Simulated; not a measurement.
# C5OH8, PBE: a self-consistent calculation at fixed positions

Program: an electronic-structure code (development build), plane waves with its own PAW datasets. The system is an isolated atom, molecule or cluster in a periodic box.

## Input

Lengths are in Å, energies in eV and positions fractional. Keys for the starting density, mixing and convergence are left out.

```yaml
crystal:
  lattice:
    - [17.629845, 0.0, 0.0]
    - [0.0, 15.649012, 0.0]
    - [0.0, 0.0, 15.044024]
  atoms:
    - { symbol: C, position: [0.469928387, 0.45873914, 0.460744208] }
    - { symbol: C, position: [0.426544907, 0.45778399, 0.54649379] }
    - { symbol: C, position: [0.363790823, 0.408437088, 0.551507003] }
    - { symbol: C, position: [0.51222466, 0.542370733, 0.452919185] }
    - { symbol: C, position: [0.579895376, 0.546852719, 0.411112201] }
    - { symbol: O, position: [0.614844242, 0.627451451, 0.404511611] }
    - { symbol: H, position: [0.432518533, 0.449176474, 0.404337664] }
    - { symbol: H, position: [0.512208499, 0.408581448, 0.460669076] }
    - { symbol: H, position: [0.443519528, 0.492600983, 0.602298822] }
    - { symbol: H, position: [0.345473825, 0.372548549, 0.491151679] }
    - { symbol: H, position: [0.33069019, 0.407225581, 0.612469597] }
    - { symbol: H, position: [0.484266728, 0.598843047, 0.478646548] }
    - { symbol: H, position: [0.605167517, 0.489827073, 0.387530403] }
    - { symbol: H, position: [0.66930981, 0.614700688, 0.390295791] }
kpoints:
  mp_grid: { grid: [1, 1, 1], shift: [0.0, 0.0, 0.0] }
magnetization:
  spin_polarized: false
scf:
  occupations: { method: gaussian, width: 0.0797 }
  lower_state_search: "off"
hamiltonian:
  pseudopotentials: { kind: paw }
  xc: pbe
basis:
  ecutwfc: 420
```

## Result

- Free energy: -1948.0457 eV per cell, -139.1461 eV per atom (its zero depends on the PAW datasets)
- Energy extrapolated to zero smearing: -1948.0457 eV per cell
- Valence electrons: 34
- k-points at the start of the run: 1
- Spin: not polarised

Electrons near each atom are the smooth valence density's integral over a sphere (radii in Å: C 1.06, O 0.95, H 0.66). The spheres may overlap, only waves up to 11 Å⁻¹ are summed, and the values aren't ionic charges.

| Atom | Electrons |
|---|---|
| C 1 | 4.72 |
| C 2 | 4.65 |
| C 3 | 4.52 |
| C 4 | 4.63 |
| C 5 | 4.77 |
| O 6 | 5.91 |
| H 7 | 0.88 |
| H 8 | 0.89 |
| H 9 | 0.93 |
| H 10 | 0.84 |
| H 11 | 0.87 |
| H 12 | 0.88 |
| H 13 | 0.91 |
| H 14 | 0.97 |

Long-wave Fourier components of the smooth valence density, as its integral over the cell times exp(-iG·r), in electrons:

| h k l | d, Å | Re | Im |
|---|---|---|---|
| 1 0 0 | 17.630 | -28.0 | -0.39 |
| 0 1 0 | 15.649 | -29.2 | 1.34 |
| 0 0 1 | 15.044 | -30.0 | -6.10 |
| 1 1 0 | 11.704 | 17.1 | -0.41 |
| 1 -1 0 | 11.704 | 31.6 | 2.20 |
| 1 0 1 | 11.444 | 30.6 | 6.44 |
| 1 0 -1 | 11.444 | 18.9 | -4.30 |
| 0 1 1 | 10.845 | 30.3 | 4.29 |
| 0 1 -1 | 10.845 | 21.3 | -5.54 |
| 1 1 1 | 9.237 | -23.4 | -3.68 |
| 1 1 -1 | 9.237 | -7.57 | 2.46 |
| 1 -1 1 | 9.237 | -29.3 | -7.88 |
| 1 -1 -1 | 9.237 | -26.4 | 3.67 |
| 2 0 0 | 8.815 | 13.9 | -0.07 |

This state isn't known to be the ground state.
